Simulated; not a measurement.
# Hg4P4, PBE: a self-consistent calculation at fixed positions

Program: an electronic-structure code (development build), plane waves with its own PAW datasets. The cell is a known structure type with other elements put in, then strained and with its atoms displaced. It was generated, and needn't be a real material.

## Input

Lengths are in Å, energies in eV and positions fractional. Keys for the starting density, mixing and convergence are left out.

```yaml
crystal:
  lattice:
    - [0.046734, 6.122747, 0.005361]
    - [6.07316, 0.046734, 0.012033]
    - [3.048659, 3.079712, -5.793417]
  atoms:
    - { symbol: Hg, position: [0.511018, 0.528886, 0.987792] }
    - { symbol: Hg, position: [0.267906, 0.80123, 0.478259] }
    - { symbol: Hg, position: [0.956948, 0.023374, 0.989945] }
    - { symbol: Hg, position: [0.744495, 0.235816, 0.547895] }
    - { symbol: P, position: [0.403659, 0.418511, 0.717908] }
    - { symbol: P, position: [0.572236, 0.113418, 0.208672] }
    - { symbol: P, position: [0.851235, 0.856845, 0.764084] }
    - { symbol: P, position: [0.176466, 0.614967, 0.262252] }
kpoints:
  mp_grid: { grid: [4, 4, 3], shift: [0.5, 0.0, 0.5] }
magnetization:
  spin_polarized: false
scf:
  occupations: { method: fermi_dirac }
  lower_state_search: "off"
hamiltonian:
  pseudopotentials: { kind: paw }
  xc: pbe
basis:
  ecutwfc: 420
```

## Result

- Free energy: -58271.4916 eV per cell, -7283.9364 eV per atom (its zero depends on the PAW datasets)
- Energy extrapolated to zero smearing: -58271.4116 eV per cell
- Valence electrons: 100
- k-points at the start of the run: 24
- Spin: not polarised

Electrons near each atom are the smooth valence density's integral over a sphere (radii in Å: Hg 1.40, P 1.39). The spheres may overlap, only waves up to 11 Å⁻¹ are summed, and the values aren't ionic charges.

| Atom | Electrons |
|---|---|
| Hg 1 | 18.84 |
| Hg 2 | 18.86 |
| Hg 3 | 18.58 |
| Hg 4 | 18.62 |
| P 5 | 4.29 |
| P 6 | 4.74 |
| P 7 | 4.60 |
| P 8 | 4.28 |

Long-wave Fourier components of the smooth valence density, as its integral over the cell times exp(-iG·r), in electrons:

| h k l | d, Å | Re | Im |
|---|---|---|---|
| 0 0 1 | 5.802 | 1.11 | 5.27 |
| 1 0 0 | 5.419 | -5.53 | 5.01 |
| 1 0 1 | 5.411 | -8.56 | 8.09 |
| 0 1 0 | 5.389 | 6.13 | 0.86 |
| 0 1 1 | 5.372 | 1.24 | -0.68 |
| 1 1 1 | 4.345 | -0.25 | 8.65 |
| 1 -1 0 | 4.279 | -0.71 | 6.40 |
| 1 1 0 | 3.485 | 53.7 | 2.71 |
| 1 1 2 | 3.471 | 54.2 | -14.6 |
| 1 -1 1 | 3.446 | 51.0 | 17.2 |
| 1 -1 -1 | 3.441 | 53.2 | 0.84 |
| 1 0 -1 | 3.273 | 8.96 | 5.27 |
| 0 1 -1 | 3.268 | -9.22 | 1.36 |
| 1 0 2 | 3.268 | 9.39 | 4.54 |

This state isn't known to be the ground state.
